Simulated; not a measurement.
# SnK2Cl6, a composed functional: a self-consistent calculation at fixed positions

Program: an electronic-structure code (development build), plane waves with its own PAW datasets. The cell is a known structure type with other elements put in, at an estimated volume. It was generated, and needn't be a real material.

## Input

Lengths are in Å, energies in eV and positions fractional. Keys for the starting density, mixing and convergence are left out.

```yaml
crystal:
  lattice:
    - [0.0, 5.178289, 5.178289]
    - [5.178289, 0.0, 5.178289]
    - [5.178289, 5.178289, 0.0]
  atoms:
    - { symbol: Sn, position: [0.0, 0.0, 0.0] }
    - { symbol: K, position: [0.25, 0.25, 0.25] }
    - { symbol: K, position: [0.75, 0.75, 0.75] }
    - { symbol: Cl, position: [0.765, 0.235, 0.235] }
    - { symbol: Cl, position: [0.235, 0.765, 0.235] }
    - { symbol: Cl, position: [0.235, 0.765, 0.765] }
    - { symbol: Cl, position: [0.765, 0.235, 0.765] }
    - { symbol: Cl, position: [0.235, 0.235, 0.765] }
    - { symbol: Cl, position: [0.765, 0.765, 0.235] }
kpoints:
  mp_grid: { grid: [2, 2, 2], shift: [0, 0, 0] }
magnetization:
  spin_polarized: false
scf:
  occupations: { method: cold, width: 0.2608 }
hamiltonian:
  pseudopotentials: { kind: paw }
  xc:
    exchange: pbe
    correlation: pbe
    exx: [{ coeff: 0.249, omega: 0.582 }, { coeff: 0.039 }]
basis:
  ecutwfc: 420
```

## Result

The hybrid ran on the mesh above. Its free energy and density were then corrected to a 3×3×3 mesh, by adding the change that a PBE run showed between the two meshes.

- Free energy: -15599.0451 eV per cell, -1733.2272 eV per atom (its zero depends on the PAW datasets)
- Valence electrons: 74
- k-points at the start of the run: 3
- Spin: not polarised

Electrons near each atom are the smooth valence density's integral over a sphere (radii in Å: Sn 1.40, K 1.40, Cl 1.28). The spheres may overlap, only waves up to 11 Å⁻¹ are summed, and the values aren't ionic charges.

| Atom | Electrons |
|---|---|
| Sn 1 | 12.28 |
| K 2 | 7.77 |
| K 3 | 7.77 |
| Cl 4 | 6.24 |
| Cl 5 | 6.24 |
| Cl 6 | 6.24 |
| Cl 7 | 6.24 |
| Cl 8 | 6.24 |
| Cl 9 | 6.24 |

Long-wave Fourier components of the smooth valence density, as its integral over the cell times exp(-iG·r), in electrons:

| h k l | d, Å | Re | Im |
|---|---|---|---|
| 0 1 0 | 5.979 | 15.0 | 0.00 |
| 1 0 0 | 5.979 | 15.0 | 0.00 |
| 1 1 1 | 5.979 | 15.0 | 0.00 |
| 0 0 1 | 5.979 | 15.0 | 0.00 |
| 0 1 1 | 5.178 | 8.52 | 0.00 |
| 1 0 1 | 5.178 | 8.52 | 0.00 |
| 1 1 0 | 5.178 | 8.52 | 0.00 |
| 1 -1 0 | 3.662 | 12.3 | 0.00 |
| 1 2 1 | 3.662 | 12.3 | 0.00 |
| 2 1 1 | 3.662 | 12.3 | 0.00 |
| 0 1 -1 | 3.662 | 12.3 | 0.00 |
| 1 0 -1 | 3.662 | 12.3 | 0.00 |
| 1 1 2 | 3.662 | 12.3 | 0.00 |
| 0 2 1 | 3.123 | 7.58 | 0.00 |

This state isn't known to be the ground state.
